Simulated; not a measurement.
# C4K2Cu2, r2SCAN: a self-consistent calculation at fixed positions

Program: an electronic-structure code (development build), plane waves with its own PAW datasets. The cell is strained, with displaced atoms. It was generated, and needn't be a real material.

## Input

Lengths are in Å, energies in eV and positions fractional. Keys for the starting density, mixing and convergence are left out.

```yaml
crystal:
  lattice:
    - [5.097582, 0.052635, -0.007614]
    - [0.052635, 4.983821, 0.057822]
    - [-0.011798, 0.089596, 7.708766]
  atoms:
    - { symbol: C, position: [0.115127, 0.503585, 0.498321] }
    - { symbol: C, position: [0.503823, 0.122198, 0.004247] }
    - { symbol: C, position: [0.870263, 0.501149, 0.504299] }
    - { symbol: C, position: [0.50288, 0.873959, 0.997744] }
    - { symbol: K, position: [0.004211, 0.997514, 0.252207] }
    - { symbol: K, position: [0.00267, 0.004, 0.753465] }
    - { symbol: Cu, position: [0.494195, 0.501348, 0.994354] }
    - { symbol: Cu, position: [0.503147, 0.495284, 0.504724] }
kpoints:
  mp_grid: { grid: [4, 4, 3], shift: [0.0, 0.0, 0.0] }
magnetization:
  spin_polarized: false
scf:
  occupations: { method: fermi_dirac, width: 0.0417 }
  lower_state_search: "off"
hamiltonian:
  pseudopotentials: { kind: paw }
  xc: r2scan
basis:
  ecutwfc: 500
```

## Result

- Free energy: -17351.9319 eV per cell, -2168.9915 eV per atom (its zero depends on the PAW datasets)
- Energy extrapolated to zero smearing: -17351.9319 eV per cell
- Valence electrons: 72
- k-points at the start of the run: 26
- Spin: not polarised

Electrons near each atom are the smooth valence density's integral over a sphere (radii in Å: C 1.06, K 1.40, Cu 1.40). The spheres may overlap, only waves up to 11 Å⁻¹ are summed, and the values aren't ionic charges.

| Atom | Electrons |
|---|---|
| C 1 | 4.22 |
| C 2 | 4.30 |
| C 3 | 4.29 |
| C 4 | 4.32 |
| K 5 | 7.78 |
| K 6 | 7.78 |
| Cu 7 | 18.87 |
| Cu 8 | 18.72 |

Long-wave Fourier components of the smooth valence density, as the integral over the cell of the density times exp(-iG·r), in electrons:

| h k l | d, Å | Re | Im |
|---|---|---|---|
| 0 0 1 | 7.707 | 0.06 | 1.19 |
| 1 0 0 | 5.097 | -22.3 | -0.21 |
| 0 1 0 | 4.982 | -22.3 | -0.26 |
| 1 0 -1 | 4.258 | -10.7 | -0.01 |
| 1 0 1 | 4.245 | -10.9 | -1.99 |
| 0 1 1 | 4.229 | 11.0 | -0.56 |
| 0 1 -1 | 4.140 | 10.5 | 1.72 |
| 0 0 2 | 3.854 | 31.5 | 0.45 |
| 1 1 0 | 3.601 | 34.9 | 0.18 |
| 1 -1 0 | 3.526 | 34.6 | -0.38 |
| 1 1 1 | 3.280 | 0.34 | 1.38 |
| 1 1 -1 | 3.244 | -0.25 | -0.55 |
| 1 -1 -1 | 3.229 | 0.36 | 0.78 |
| 1 -1 1 | 3.184 | -0.19 | 2.72 |

This state isn't known to be the ground state.
